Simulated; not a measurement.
# Bi2Mg2K, r2SCAN: a self-consistent calculation at fixed positions

Program: an electronic-structure code (development build), plane waves with its own PAW datasets. The cell is a known structure type with other elements put in, at an estimated volume. It was generated, and needn't be a real material.

## Input

Lengths are in Å, energies in eV and positions fractional. Keys for the starting density, mixing and convergence are left out.

```yaml
crystal:
  lattice:
    - [2.418463, 4.188898, 0.0]
    - [-2.418463, 4.188898, 0.0]
    - [0.0, 0.0, 8.180974]
  atoms:
    - { symbol: Bi, position: [0.3333, 0.3334, 0.2641] }
    - { symbol: Bi, position: [0.6667, 0.6666, 0.7359] }
    - { symbol: Mg, position: [0.3333, 0.3334, 0.6274] }
    - { symbol: Mg, position: [0.6667, 0.6666, 0.3726] }
    - { symbol: K, position: [0.0, 0.0, 0.0] }
kpoints:
  mp_grid: { grid: [4, 4, 3], shift: [0.0, 0.0, 0.5] }
magnetization:
  spin_polarized: false
scf:
  occupations: { method: fermi_dirac }
  lower_state_search: "off"
hamiltonian:
  pseudopotentials: { kind: paw }
  xc: r2scan
basis:
  ecutwfc: 500
```

## Result

- Free energy: -30219.3597 eV per cell, -6043.8719 eV per atom (its zero depends on the PAW datasets)
- Energy extrapolated to zero smearing: -30219.2992 eV per cell
- Valence electrons: 59
- k-points at the start of the run: 17
- Spin: not polarised

Electrons near each atom are the smooth valence density's integral over a sphere (radii in Å: Bi 1.40, Mg 1.40, K 1.40). The spheres may overlap, only waves up to 11 Å⁻¹ are summed, and the values aren't ionic charges.

| Atom | Electrons |
|---|---|
| Bi 1 | 12.99 |
| Bi 2 | 12.99 |
| Mg 3 | 8.83 |
| Mg 4 | 8.83 |
| K 5 | 7.85 |

Long-wave Fourier components of the smooth valence density, as its integral over the cell times exp(-iG·r), in electrons:

| h k l | d, Å | Re | Im |
|---|---|---|---|
| 0 0 1 | 8.181 | -7.33 | 0.00 |
| 0 1 0 | 4.189 | -12.3 | 0.00 |
| 1 0 0 | 4.189 | -12.2 | 0.00 |
| 1 1 0 | 4.189 | -12.2 | 0.00 |
| 0 0 2 | 4.090 | -14.7 | 0.00 |
| 0 1 1 | 3.729 | 4.90 | 0.00 |
| 0 1 -1 | 3.729 | 19.4 | 0.00 |
| 1 0 1 | 3.729 | 4.89 | 0.00 |
| 1 0 -1 | 3.729 | 19.4 | 0.00 |
| 1 1 1 | 3.729 | 19.4 | 0.00 |
| 1 1 -1 | 3.729 | 4.89 | 0.00 |
| 0 1 2 | 2.927 | 2.97 | 0.00 |
| 0 1 -2 | 2.927 | 22.4 | 0.00 |
| 1 0 2 | 2.927 | 2.96 | 0.00 |

This state isn't known to be the ground state.
